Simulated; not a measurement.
# S4Cs2FeC, r2SCAN: a self-consistent calculation at fixed positions

Program: an electronic-structure code (development build), plane waves with its own PAW datasets. The cell is a crystal's, with a point defect. It was generated, and needn't be a real material.

## Input

Lengths are in Å, energies in eV and positions fractional. Keys for the starting density, mixing and convergence are left out.

```yaml
crystal:
  lattice:
    - [-0.065189, -0.097098, 5.558953]
    - [7.214539, -0.001004, -0.085757]
    - [3.639025, 6.07305, -2.929126]
  atoms:
    - { symbol: S, position: [0.99446, 0.2454, 0.989452] }
    - { symbol: S, position: [0.004833, 0.751703, 0.997496] }
    - { symbol: Cs, position: [0.327349, 0.669215, 0.658702] }
    - { symbol: Cs, position: [0.675558, 0.318138, 0.345799] }
    - { symbol: Fe, position: [0.249678, 0.992725, 0.000285] }
    - { symbol: C, position: [0.763912, 0.007448, 0.993451] }
    - { symbol: S, position: [0.656117, 0.846705, 0.305089] }
    - { symbol: S, position: [0.36118, 0.152111, 0.699626] }
kpoints:
  mp_grid: { grid: [4, 3, 3], shift: [0.5, 0.5, 0.5] }
magnetization:
  spin_polarized: false
scf:
  occupations: { method: cold, width: 0.0535 }
  lower_state_search: "off"
hamiltonian:
  pseudopotentials: { kind: paw }
  xc: r2scan
basis:
  ecutwfc: 500
```

## Result

- Free energy: -19732.2926 eV per cell, -2466.5366 eV per atom (its zero depends on the PAW datasets)
- Energy extrapolated to zero smearing: -19732.2912 eV per cell
- Valence electrons: 62
- k-points at the start of the run: 18
- Spin: not polarised

Electrons near each atom are the smooth valence density's integral over a sphere (radii in Å: S 1.32, Cs 1.40, Fe 1.40, C 1.06). The spheres may overlap, only waves up to 11 Å⁻¹ are summed, and the values aren't ionic charges.

| Atom | Electrons |
|---|---|
| S 1 | 5.22 |
| S 2 | 5.21 |
| Cs 3 | 6.68 |
| Cs 4 | 6.68 |
| Fe 5 | 15.74 |
| C 6 | 3.17 |
| S 7 | 5.19 |
| S 8 | 5.20 |

Long-wave Fourier components of the smooth valence density, as its integral over the cell times exp(-iG·r), in electrons:

| h k l | d, Å | Re | Im |
|---|---|---|---|
| 0 1 0 | 6.191 | 17.9 | 0.34 |
| 0 1 1 | 6.186 | 17.8 | 0.40 |
| 0 0 1 | 6.022 | 17.2 | 0.65 |
| 1 0 -1 | 5.113 | -1.23 | -11.0 |
| 1 0 0 | 4.978 | -1.40 | -10.4 |
| 1 -1 -1 | 4.452 | 1.73 | -10.5 |
| 1 1 0 | 4.352 | 3.33 | -9.73 |
| 1 -1 -2 | 3.628 | -1.88 | -9.92 |
| 0 2 1 | 3.607 | 22.9 | 1.08 |
| 1 1 -1 | 3.575 | -0.89 | -10.2 |
| 1 -1 0 | 3.534 | -3.06 | -9.72 |
| 0 1 -1 | 3.509 | 16.2 | 0.74 |
| 0 1 2 | 3.507 | 16.8 | 0.89 |
| 1 1 1 | 3.481 | -0.99 | -9.96 |

This state isn't known to be the ground state.
